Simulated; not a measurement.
# Ge2Au2Y2, r2SCAN: a self-consistent calculation at fixed positions

Program: an electronic-structure code (development build), plane waves with its own PAW datasets. The cell is disordered. It was generated, and needn't be a real material.

## Input

Lengths are in Å, energies in eV and positions fractional. Keys for the starting density, mixing and convergence are left out.

```yaml
crystal:
  lattice:
    - [4.307101, -0.384004, -0.056408]
    - [0.474715, 5.61247, 0.539169]
    - [-1.199844, -0.17988, 5.687087]
  atoms:
    - { symbol: Ge, position: [0.318846, 0.569124, 0.614967] }
    - { symbol: Ge, position: [0.196166, 0.008306, 0.22427] }
    - { symbol: Au, position: [0.11607, 0.553783, 0.983428] }
    - { symbol: Au, position: [0.950209, 0.127745, 0.558693] }
    - { symbol: "Y", position: [0.72003, 0.681189, 0.307307] }
    - { symbol: "Y", position: [0.604806, 0.190475, 0.939553] }
kpoints:
  mp_grid: { grid: [4, 3, 3], shift: [0.5, 0.5, 0.0] }
magnetization:
  spin_polarized: false
scf:
  occupations: { method: cold, width: 0.2265 }
  lower_state_search: "off"
hamiltonian:
  pseudopotentials: { kind: paw }
  xc: r2scan
basis:
  ecutwfc: 500
```

## Result

- Free energy: -42654.0725 eV per cell, -7109.0121 eV per atom (its zero depends on the PAW datasets)
- Energy extrapolated to zero smearing: -42654.0708 eV per cell
- Valence electrons: 88
- k-points at the start of the run: 18
- Spin: not polarised

Electrons near each atom are the smooth valence density's integral over a sphere (radii in Å: Ge 1.40, Au 1.40, Y 1.40). The spheres may overlap, only waves up to 11 Å⁻¹ are summed, and the values aren't ionic charges.

| Atom | Electrons |
|---|---|
| Ge 1 | 12.97 |
| Ge 2 | 13.04 |
| Au 3 | 17.97 |
| Au 4 | 17.90 |
| Y 5 | 8.91 |
| Y 6 | 8.87 |

Long-wave Fourier components of the smooth valence density, as the integral over the cell of the density times exp(-iG·r), in electrons:

| h k l | d, Å | Re | Im |
|---|---|---|---|
| 0 0 1 | 5.673 | -1.41 | -1.26 |
| 0 1 0 | 5.652 | -3.42 | -1.97 |
| 1 0 0 | 4.223 | 17.1 | -14.9 |
| 0 1 1 | 4.097 | -2.19 | -9.46 |
| 0 1 -1 | 3.917 | -17.6 | 14.4 |
| 1 0 -1 | 3.803 | -2.65 | -4.58 |
| 1 1 0 | 3.390 | 12.8 | 4.30 |
| 1 -1 0 | 3.376 | -1.58 | 12.9 |
| 1 -1 -1 | 3.195 | -1.74 | -7.14 |
| 1 1 -1 | 3.117 | -0.62 | 5.13 |
| 1 0 1 | 3.084 | -1.81 | -6.58 |
| 0 0 2 | 2.836 | 11.3 | -11.0 |
| 0 2 0 | 2.826 | 16.9 | -33.2 |
| 1 1 1 | 2.739 | -32.1 | 22.4 |

This state isn't known to be the ground state.
